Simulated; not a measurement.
# Pb2Mg2Na2, r2SCAN: a self-consistent calculation at fixed positions

Program: an electronic-structure code (development build), plane waves with its own PAW datasets. The cell is a known structure type with other elements put in, at an estimated volume. It was generated, and needn't be a real material.

## Input

Lengths are in Å, energies in eV and positions fractional. Keys for the starting density, mixing and convergence are left out.

```yaml
crystal:
  lattice:
    - [4.708073, 0.0, 0.0]
    - [0.0, 4.708073, 0.0]
    - [0.0, 0.0, 7.599855]
  atoms:
    - { symbol: Pb, position: [0.25, 0.25, 0.21441] }
    - { symbol: Pb, position: [0.75, 0.75, 0.78559] }
    - { symbol: Mg, position: [0.75, 0.25, 0.0] }
    - { symbol: Mg, position: [0.25, 0.75, 0.0] }
    - { symbol: Na, position: [0.25, 0.25, 0.63048] }
    - { symbol: Na, position: [0.75, 0.75, 0.36952] }
kpoints:
  mp_grid: { grid: [4, 4, 3], shift: [0.0, 0.0, 0.5] }
magnetization:
  spin_polarized: false
scf:
  occupations: { method: fermi_dirac }
  lower_state_search: "off"
hamiltonian:
  pseudopotentials: { kind: paw }
  xc: r2scan
basis:
  ecutwfc: 500
```

## Result

- Free energy: -30672.8663 eV per cell, -5112.1444 eV per atom (its zero depends on the PAW datasets)
- Energy extrapolated to zero smearing: -30672.8339 eV per cell
- Valence electrons: 66
- k-points at the start of the run: 12
- Spin: not polarised

Electrons near each atom are the smooth valence density's integral over a sphere (radii in Å: Pb 1.40, Mg 1.40, Na 1.40). The spheres may overlap, only waves up to 11 Å⁻¹ are summed, and the values aren't ionic charges.

| Atom | Electrons |
|---|---|
| Pb 1 | 12.18 |
| Pb 2 | 12.18 |
| Mg 3 | 8.95 |
| Mg 4 | 8.95 |
| Na 5 | 8.20 |
| Na 6 | 8.20 |

Long-wave Fourier components of the smooth valence density, as its integral over the cell times exp(-iG·r), in electrons:

| h k l | d, Å | Re | Im |
|---|---|---|---|
| 0 0 1 | 7.600 | 12.7 | 0.00 |
| 0 1 1 | 4.002 | -8.15 | 0.00 |
| 0 1 -1 | 4.002 | 8.15 | 0.00 |
| 1 0 1 | 4.002 | -8.15 | 0.00 |
| 1 0 -1 | 4.002 | 8.15 | 0.00 |
| 0 0 2 | 3.800 | -2.23 | 0.00 |
| 1 1 0 | 3.329 | -15.6 | 0.00 |
| 1 -1 0 | 3.329 | 15.6 | 0.00 |
| 1 1 1 | 3.049 | 19.9 | 0.00 |
| 1 1 -1 | 3.049 | 19.9 | 0.00 |
| 1 -1 1 | 3.049 | -19.9 | 0.00 |
| 1 -1 -1 | 3.049 | -19.9 | 0.00 |
| 0 1 2 | 2.957 | -19.5 | 0.00 |
| 0 1 -2 | 2.957 | 19.5 | 0.00 |

This state isn't known to be the ground state.
